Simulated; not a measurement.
# ZnBr2, a composed functional: a self-consistent calculation at fixed positions

Program: an electronic-structure code (development build), plane waves with its own PAW datasets. The cell matches entry 9009135 of the Crystallography Open Database, at 1.050 times its volume per atom.

## Input

Lengths are in Å, energies in eV and positions fractional. Keys for the starting density, mixing and convergence are left out.

```yaml
crystal:
  lattice:
    - [3.984069, 0.0, 0.0]
    - [-1.992034, 3.450305, 0.0]
    - [0.0, -2.3002, 6.345371]
  atoms:
    - { symbol: Zn, position: [0.0, 0.0, 0.0] }
    - { symbol: Br, position: [0.25, 0.5, 0.75] }
    - { symbol: Br, position: [0.75, 0.5, 0.25] }
kpoints:
  mp_grid: { grid: [5, 6, 3], shift: [0.0, 0.0, 0.0] }
magnetization:
  spin_polarized: false
scf:
  occupations: { method: fermi_dirac }
  lower_state_search: "off"
hamiltonian:
  pseudopotentials: { kind: paw }
  xc:
    exchange: { pbe: { weight: 1.0, kappa: 0.733, mu: 0.2167 } }
    correlation: pbe
basis:
  ecutwfc: 420
```

## Result

- Free energy: -8880.0899 eV per cell, -2960.0300 eV per atom (its zero depends on the PAW datasets)
- Energy extrapolated to zero smearing: -8880.0899 eV per cell
- Valence electrons: 26
- k-points at the start of the run: 46
- Spin: not polarised

Electrons near each atom are the smooth valence density's integral over a sphere (radii in Å: Zn 1.40, Br 1.40). The spheres may overlap, only waves up to 11 Å⁻¹ are summed, and the values aren't ionic charges.

| Atom | Electrons |
|---|---|
| Zn 1 | 10.76 |
| Br 2 | 5.99 |
| Br 3 | 5.99 |

Long-wave Fourier components of the smooth valence density, as its integral over the cell times exp(-iG·r), in electrons:

| h k l | d, Å | Re | Im |
|---|---|---|---|
| 0 0 1 | 6.345 | 10.8 | 0.00 |
| 0 1 -1 | 3.395 | 8.83 | 0.00 |
| 1 0 0 | 3.395 | 8.83 | 0.00 |
| 1 -1 0 | 3.395 | 8.83 | 0.00 |
| 0 1 0 | 3.244 | 2.17 | 0.00 |
| 1 0 -1 | 3.244 | 2.17 | 0.00 |
| 1 -1 1 | 3.244 | 2.17 | 0.00 |
| 0 0 2 | 3.173 | 2.35 | 0.00 |
| 0 1 -2 | 2.793 | 12.9 | 0.00 |
| 1 0 1 | 2.793 | 12.9 | 0.00 |
| 1 -1 -1 | 2.793 | 12.9 | 0.00 |
| 1 0 -2 | 2.557 | 7.55 | 0.00 |
| 0 1 1 | 2.557 | 7.55 | 0.00 |
| 1 -1 2 | 2.557 | 7.55 | 0.00 |

This state isn't known to be the ground state.
